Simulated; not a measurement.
# Zr7O16, PBE: a self-consistent calculation at fixed positions

Program: an electronic-structure code (development build), plane waves with its own PAW datasets. The cell is a crystal's, with a point defect. It was generated, and needn't be a real material.

## Input

Lengths are in Å, energies in eV and positions fractional. Keys for the starting density, mixing and convergence are left out.

```yaml
crystal:
  lattice:
    - [0.0, 5.12231003, 5.12231003]
    - [5.12231003, 0.0, 5.12231003]
    - [5.12231003, 5.12231003, 0.0]
  atoms:
    - { symbol: Zr, position: [0.0, 0.0, 0.5] }
    - { symbol: Zr, position: [0.0, 0.5, 0.0] }
    - { symbol: Zr, position: [0.0, 0.5, 0.5] }
    - { symbol: Zr, position: [0.5, 0.0, 0.0] }
    - { symbol: Zr, position: [0.5, 0.0, 0.5] }
    - { symbol: Zr, position: [0.5, 0.5, 0.0] }
    - { symbol: Zr, position: [0.5, 0.5, 0.5] }
    - { symbol: O, position: [0.125, 0.125, 0.125], spin: 0.375 }
    - { symbol: O, position: [0.125, 0.125, 0.625], spin: 0.375 }
    - { symbol: O, position: [0.125, 0.625, 0.125], spin: 0.375 }
    - { symbol: O, position: [0.125, 0.625, 0.625] }
    - { symbol: O, position: [0.625, 0.125, 0.125], spin: 0.375 }
    - { symbol: O, position: [0.625, 0.125, 0.625] }
    - { symbol: O, position: [0.625, 0.625, 0.125] }
    - { symbol: O, position: [0.625, 0.625, 0.625] }
    - { symbol: O, position: [0.375, 0.375, 0.375] }
    - { symbol: O, position: [0.375, 0.375, 0.875] }
    - { symbol: O, position: [0.375, 0.875, 0.375] }
    - { symbol: O, position: [0.375, 0.875, 0.875], spin: 0.375 }
    - { symbol: O, position: [0.875, 0.375, 0.375] }
    - { symbol: O, position: [0.875, 0.375, 0.875], spin: 0.375 }
    - { symbol: O, position: [0.875, 0.875, 0.375], spin: 0.375 }
    - { symbol: O, position: [0.875, 0.875, 0.875], spin: 0.375 }
kpoints:
  mp_grid: { grid: [3, 3, 3], shift: [0.0, 0.0, 0.0] }
magnetization:
  spin_polarized: true
scf:
  occupations: { method: fermi_dirac, width: 0.0989 }
hamiltonian:
  pseudopotentials: { kind: paw }
  xc: pbe
basis:
  ecutwfc: 420
total_charge: -1
```

## Result

- Free energy: -38380.5838 eV per cell, -1668.7210 eV per atom (its zero depends on the PAW datasets)
- Energy extrapolated to zero smearing: -38380.4473 eV per cell
- Valence electrons: 181
- k-points at the start of the run: 4
- Spin: collinear
- Total spin moment of the cell: about 2.6 μB

Electrons near each atom are the smooth valence density's integral over a sphere (radii in Å: Zr 1.40, O 0.95). The spheres may overlap, only waves up to 11 Å⁻¹ are summed, and the values aren't ionic charges. The spin moments are the program's own, from other spheres that don't overlap.

| Atom | Electrons | Spin moment, μB |
|---|---|---|
| Zr 1 | 10.15 | -0.01 |
| Zr 2 | 10.15 | -0.01 |
| Zr 3 | 10.15 | -0.01 |
| Zr 4 | 10.15 | -0.01 |
| Zr 5 | 10.15 | -0.01 |
| Zr 6 | 10.15 | -0.01 |
| Zr 7 | 10.15 | 0.00 |
| O 8 | 5.63 | 0.28 |
| O 9 | 5.63 | 0.28 |
| O 10 | 5.63 | 0.28 |
| O 11 | 5.78 | 0.04 |
| O 12 | 5.63 | 0.28 |
| O 13 | 5.78 | 0.04 |
| O 14 | 5.78 | 0.04 |
| O 15 | 5.78 | 0.04 |
| O 16 | 5.78 | 0.04 |
| O 17 | 5.78 | 0.04 |
| O 18 | 5.78 | 0.04 |
| O 19 | 5.63 | 0.28 |
| O 20 | 5.78 | 0.04 |
| O 21 | 5.63 | 0.28 |
| O 22 | 5.63 | 0.28 |
| O 23 | 5.63 | 0.28 |

Long-wave Fourier components of the smooth valence density, as its integral over the cell times exp(-iG·r), in electrons:

| h k l | d, Å | Re | Im |
|---|---|---|---|
| 0 0 1 | 5.915 | -9.37 | 0.00 |
| 0 1 0 | 5.915 | -9.37 | 0.00 |
| 1 0 0 | 5.915 | -9.37 | 0.00 |
| 1 1 1 | 5.915 | -9.37 | 0.00 |
| 0 1 1 | 5.122 | -8.80 | 0.00 |
| 1 0 1 | 5.122 | -8.80 | 0.00 |
| 1 1 0 | 5.122 | -8.80 | 0.00 |
| 0 1 -1 | 3.622 | -6.95 | 0.00 |
| 1 0 -1 | 3.622 | -6.95 | 0.00 |
| 1 1 2 | 3.622 | -6.95 | 0.00 |
| 1 2 1 | 3.622 | -6.95 | 0.00 |
| 1 -1 0 | 3.622 | -6.95 | 0.00 |
| 2 1 1 | 3.622 | -6.95 | 0.00 |
| 0 1 2 | 3.089 | -5.90 | 0.00 |

This state isn't known to be the ground state.
